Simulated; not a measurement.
# Re2Sm3Te2S4, r2SCAN: a self-consistent calculation at fixed positions

Program: an electronic-structure code (development build), plane waves with its own PAW datasets. The cell is a known structure type with other elements put in, at an estimated volume. It was generated, and needn't be a real material.

## Input

Lengths are in Å, energies in eV and positions fractional. Keys for the starting density, mixing and convergence are left out.

```yaml
crystal:
  lattice:
    - [4.034692, 0.0, 0.0]
    - [-2.017346, 3.494155, 0.0]
    - [-2.017346, 1.164715, 19.37865]
  atoms:
    - { symbol: Re, position: [0.05416, 0.94584, 0.16248] }
    - { symbol: Re, position: [0.94584, 0.05416, 0.83752] }
    - { symbol: Sm, position: [0.77739, 0.22261, 0.33217] }
    - { symbol: Sm, position: [0.22261, 0.77739, 0.66783] }
    - { symbol: Sm, position: [0.5, 0.5, 0.5] }
    - { symbol: Te, position: [0.69161, 0.30839, 0.07483] }
    - { symbol: Te, position: [0.30839, 0.69161, 0.92517] }
    - { symbol: S, position: [0.41621, 0.58379, 0.24863] }
    - { symbol: S, position: [0.58379, 0.41621, 0.75137] }
    - { symbol: S, position: [0.13877, 0.86123, 0.41631] }
    - { symbol: S, position: [0.86123, 0.13877, 0.58369] }
kpoints:
  mp_grid: { grid: [5, 5, 1], shift: [0.0, 0.0, 0.0] }
magnetization:
  spin_polarized: false
scf:
  occupations: { method: fermi_dirac }
  lower_state_search: standard
hamiltonian:
  pseudopotentials: { kind: paw }
  xc: r2scan
basis:
  ecutwfc: 500
```

## Result

- Free energy: -64143.6873 eV per cell, -5831.2443 eV per atom (its zero depends on the PAW datasets)
- Energy extrapolated to zero smearing: -64143.3285 eV per cell
- Valence electrons: 134
- k-points at the start of the run: 13 (the crystal's symmetry wasn't imposed)
- Spin: not polarised

Electrons near each atom are the smooth valence density's integral over a sphere (radii in Å: Re 1.40, Sm 1.40, Te 1.40, S 1.32). The spheres may overlap, only waves up to 11 Å⁻¹ are summed, and the values aren't ionic charges.

| Atom | Electrons |
|---|---|
| Re 1 | 13.15 |
| Re 2 | 13.15 |
| Sm 3 | 13.73 |
| Sm 4 | 13.73 |
| Sm 5 | 13.77 |
| Te 6 | 14.03 |
| Te 7 | 14.03 |
| S 8 | 5.35 |
| S 9 | 5.35 |
| S 10 | 5.51 |
| S 11 | 5.51 |

Long-wave Fourier components of the smooth valence density, as its integral over the cell times exp(-iG·r), in electrons:

| h k l | d, Å | Re | Im |
|---|---|---|---|
| 0 0 1 | 19.379 | 2.28 | 0.00 |
| 0 0 2 | 9.689 | -0.95 | 0.00 |
| 0 0 3 | 6.460 | -8.09 | 0.00 |
| 0 0 4 | 4.845 | -16.7 | 0.00 |
| 0 0 5 | 3.876 | -23.6 | 0.00 |
| 0 1 0 | 3.488 | 2.35 | 0.00 |
| 1 0 0 | 3.488 | 2.35 | 0.00 |
| 1 -1 -1 | 3.488 | 2.35 | 0.00 |
| 0 1 1 | 3.469 | -7.54 | 0.00 |
| 1 0 -1 | 3.469 | -7.54 | 0.00 |
| 1 -1 0 | 3.469 | -7.54 | 0.00 |
| 0 1 -1 | 3.397 | 21.4 | 0.00 |
| 1 0 1 | 3.397 | 21.4 | 0.00 |
| 1 -1 -2 | 3.397 | 21.4 | 0.00 |

This state isn't known to be the ground state.
